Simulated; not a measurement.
# Os8Co16, PBE: a self-consistent calculation at fixed positions

Program: an electronic-structure code (development build), plane waves with its own PAW datasets. The cell is disordered. It was generated, and needn't be a real material.

## Input

Lengths are in Å, energies in eV and positions fractional. Keys for the starting density, mixing and convergence are left out.

```yaml
crystal:
  lattice:
    - [5.949192, 1.084798, -1.068243]
    - [-0.709849, 8.44762, 1.042914]
    - [0.845717, -0.551438, 6.22763]
  atoms:
    - { symbol: Os, position: [0.923394, 0.43094, 0.157674] }
    - { symbol: Os, position: [0.864332, 0.250824, 0.791286] }
    - { symbol: Os, position: [0.47986, 0.493531, 0.679055] }
    - { symbol: Os, position: [0.229195, 0.685191, 0.894241] }
    - { symbol: Os, position: [0.345665, 0.493251, 0.207398] }
    - { symbol: Os, position: [0.427231, 0.747171, 0.392968] }
    - { symbol: Os, position: [0.078553, 0.858459, 0.185149] }
    - { symbol: Os, position: [0.735326, 0.237225, 0.400345] }
    - { symbol: Co, position: [0.884909, 0.899055, 0.821965] }
    - { symbol: Co, position: [0.452324, 0.896288, 0.059378] }
    - { symbol: Co, position: [0.128447, 0.419267, 0.504256] }
    - { symbol: Co, position: [0.769806, 0.569805, 0.457018] }
    - { symbol: Co, position: [0.179282, 0.402503, 0.875037] }
    - { symbol: Co, position: [0.110059, 0.1828, 0.288079] }
    - { symbol: Co, position: [0.569346, 0.766612, 0.758255] }
    - { symbol: Co, position: [0.177875, 0.058156, 0.873216] }
    - { symbol: Co, position: [0.64581, 0.649865, 0.103059] }
    - { symbol: Co, position: [0.869663, 0.583236, 0.821753] }
    - { symbol: Co, position: [0.063085, 0.723821, 0.531609] }
    - { symbol: Co, position: [0.386559, 0.202717, 0.562156] }
    - { symbol: Co, position: [0.444836, 0.16569, 0.127867] }
    - { symbol: Co, position: [0.655104, 0.95976, 0.508124] }
    - { symbol: Co, position: [0.809437, 0.076197, 0.092761] }
    - { symbol: Co, position: [0.204537, 0.971164, 0.524468] }
kpoints:
  mp_grid: { grid: [3, 2, 3], shift: [0.0, 0.0, 0.0] }
magnetization:
  spin_polarized: false
scf:
  occupations: { method: tetrahedron }
  lower_state_search: "off"
hamiltonian:
  pseudopotentials: { kind: paw }
  xc: pbe
basis:
  ecutwfc: 420
```

## Result

- Free energy: -173076.5947 eV per cell, -7211.5248 eV per atom (its zero depends on the PAW datasets)
- Valence electrons: 400
- k-points at the start of the run: 10
- Spin: not polarised

Electrons near each atom are the smooth valence density's integral over a sphere (radii in Å: Os 1.40, Co 1.39). The spheres may overlap, only waves up to 11 Å⁻¹ are summed, and the values aren't ionic charges.

| Atom | Electrons |
|---|---|
| Os 1 | 15.05 |
| Os 2 | 14.66 |
| Os 3 | 14.87 |
| Os 4 | 15.10 |
| Os 5 | 14.87 |
| Os 6 | 15.21 |
| Os 7 | 14.98 |
| Os 8 | 14.92 |
| Co 9 | 16.86 |
| Co 10 | 17.03 |
| Co 11 | 17.12 |
| Co 12 | 17.11 |
| Co 13 | 17.29 |
| Co 14 | 17.02 |
| Co 15 | 17.26 |
| Co 16 | 16.80 |
| Co 17 | 17.14 |
| Co 18 | 17.15 |
| Co 19 | 17.04 |
| Co 20 | 16.71 |
| Co 21 | 16.66 |
| Co 22 | 16.63 |
| Co 23 | 17.04 |
| Co 24 | 16.90 |

Long-wave Fourier components of the smooth valence density, as its integral over the cell times exp(-iG·r), in electrons:

| h k l | d, Å | Re | Im |
|---|---|---|---|
| 0 1 0 | 8.515 | 1.56 | 14.8 |
| 0 0 1 | 6.296 | -4.74 | 4.41 |
| 1 0 0 | 6.114 | 11.5 | -15.7 |
| 1 1 0 | 5.151 | -21.6 | -24.5 |
| 0 1 1 | 5.130 | -12.0 | -3.26 |
| 0 1 -1 | 4.998 | 31.2 | 14.4 |
| 1 -1 0 | 4.800 | 5.47 | 12.0 |
| 1 0 -1 | 4.522 | 6.66 | -7.80 |
| 1 0 1 | 4.262 | 3.15 | 17.6 |
| 0 2 0 | 4.258 | 6.81 | -14.6 |
| 1 1 -1 | 4.054 | 15.8 | 2.50 |
| 1 -1 -1 | 3.936 | 5.27 | 5.72 |
| 1 1 1 | 3.923 | -4.81 | -18.5 |
| 1 -1 1 | 3.708 | 5.30 | 35.5 |

This state isn't known to be the ground state.
